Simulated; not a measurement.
# Mo8N8, PBE: a self-consistent calculation at fixed positions

Program: an electronic-structure code (development build), plane waves with its own PAW datasets. The cell matches entry 1009056 of the Crystallography Open Database, at 0.983 times its volume per atom.

## Input

Lengths are in Å, energies in eV and positions fractional. Keys for the starting density, mixing and convergence are left out.

```yaml
crystal:
  lattice:
    - [5.712559, 0.0, 0.0]
    - [-2.85628, 4.947225, 0.0]
    - [0.0, 0.0, 5.590254]
  atoms:
    - { symbol: Mo, position: [0.0, 0.0, 0.25] }
    - { symbol: Mo, position: [0.0, 0.0, 0.75] }
    - { symbol: Mo, position: [0.49, 0.51, 0.25] }
    - { symbol: Mo, position: [0.98, 0.49, 0.75] }
    - { symbol: Mo, position: [0.49, 0.98, 0.25] }
    - { symbol: Mo, position: [0.51, 0.49, 0.75] }
    - { symbol: Mo, position: [0.02, 0.51, 0.25] }
    - { symbol: Mo, position: [0.51, 0.02, 0.75] }
    - { symbol: "N", position: [0.3333, 0.6667, 0.5] }
    - { symbol: "N", position: [0.6666, 0.3333, 0.0] }
    - { symbol: "N", position: [0.167, 0.833, 0.0] }
    - { symbol: "N", position: [0.334, 0.167, 0.5] }
    - { symbol: "N", position: [0.167, 0.334, 0.0] }
    - { symbol: "N", position: [0.833, 0.167, 0.5] }
    - { symbol: "N", position: [0.666, 0.833, 0.0] }
    - { symbol: "N", position: [0.833, 0.666, 0.5] }
kpoints:
  mp_grid: { grid: [4, 4, 3], shift: [0.0, 0.0, 0.0] }
magnetization:
  spin_polarized: false
scf:
  occupations: { method: fermi_dirac }
  lower_state_search: "off"
hamiltonian:
  pseudopotentials: { kind: paw }
  xc: pbe
basis:
  ecutwfc: 420
```

## Result

- Free energy: -42726.3739 eV per cell, -2670.3984 eV per atom (its zero depends on the PAW datasets)
- Energy extrapolated to zero smearing: -42726.2483 eV per cell
- Valence electrons: 152
- k-points at the start of the run: 17
- Spin: not polarised

Electrons near each atom are the smooth valence density's integral over a sphere (radii in Å: Mo 1.40, N 1.02). The spheres may overlap, only waves up to 11 Å⁻¹ are summed, and the values aren't ionic charges.

| Atom | Electrons |
|---|---|
| Mo 1 | 13.23 |
| Mo 2 | 13.23 |
| Mo 3 | 13.29 |
| Mo 4 | 13.29 |
| Mo 5 | 13.29 |
| Mo 6 | 13.29 |
| Mo 7 | 13.29 |
| Mo 8 | 13.29 |
| N 9 | 5.10 |
| N 10 | 5.10 |
| N 11 | 5.08 |
| N 12 | 5.08 |
| N 13 | 5.08 |
| N 14 | 5.08 |
| N 15 | 5.08 |
| N 16 | 5.08 |

Long-wave Fourier components of the smooth valence density, as its integral over the cell times exp(-iG·r), in electrons:

| h k l | d, Å | Re | Im |
|---|---|---|---|
| 0 1 0 | 4.947 | -0.15 | 0.00 |
| 1 0 0 | 4.947 | -0.15 | 0.00 |
| 1 -1 0 | 4.947 | -0.15 | 0.00 |
| 0 1 1 | 3.705 | 4.79 | 0.02 |
| 0 1 -1 | 3.705 | -4.79 | 0.02 |
| 1 0 1 | 3.705 | -4.79 | -0.02 |
| 1 0 -1 | 3.705 | 4.79 | -0.02 |
| 1 -1 1 | 3.705 | 4.79 | 0.02 |
| 1 -1 -1 | 3.705 | -4.79 | 0.02 |
| 1 1 0 | 2.856 | 0.55 | 0.00 |
| 1 -2 0 | 2.856 | 0.55 | 0.00 |
| 2 -1 0 | 2.856 | 0.55 | 0.00 |
| 0 0 2 | 2.795 | -31.8 | 0.00 |
| 0 2 0 | 2.474 | 37.0 | 0.00 |

This state isn't known to be the ground state.
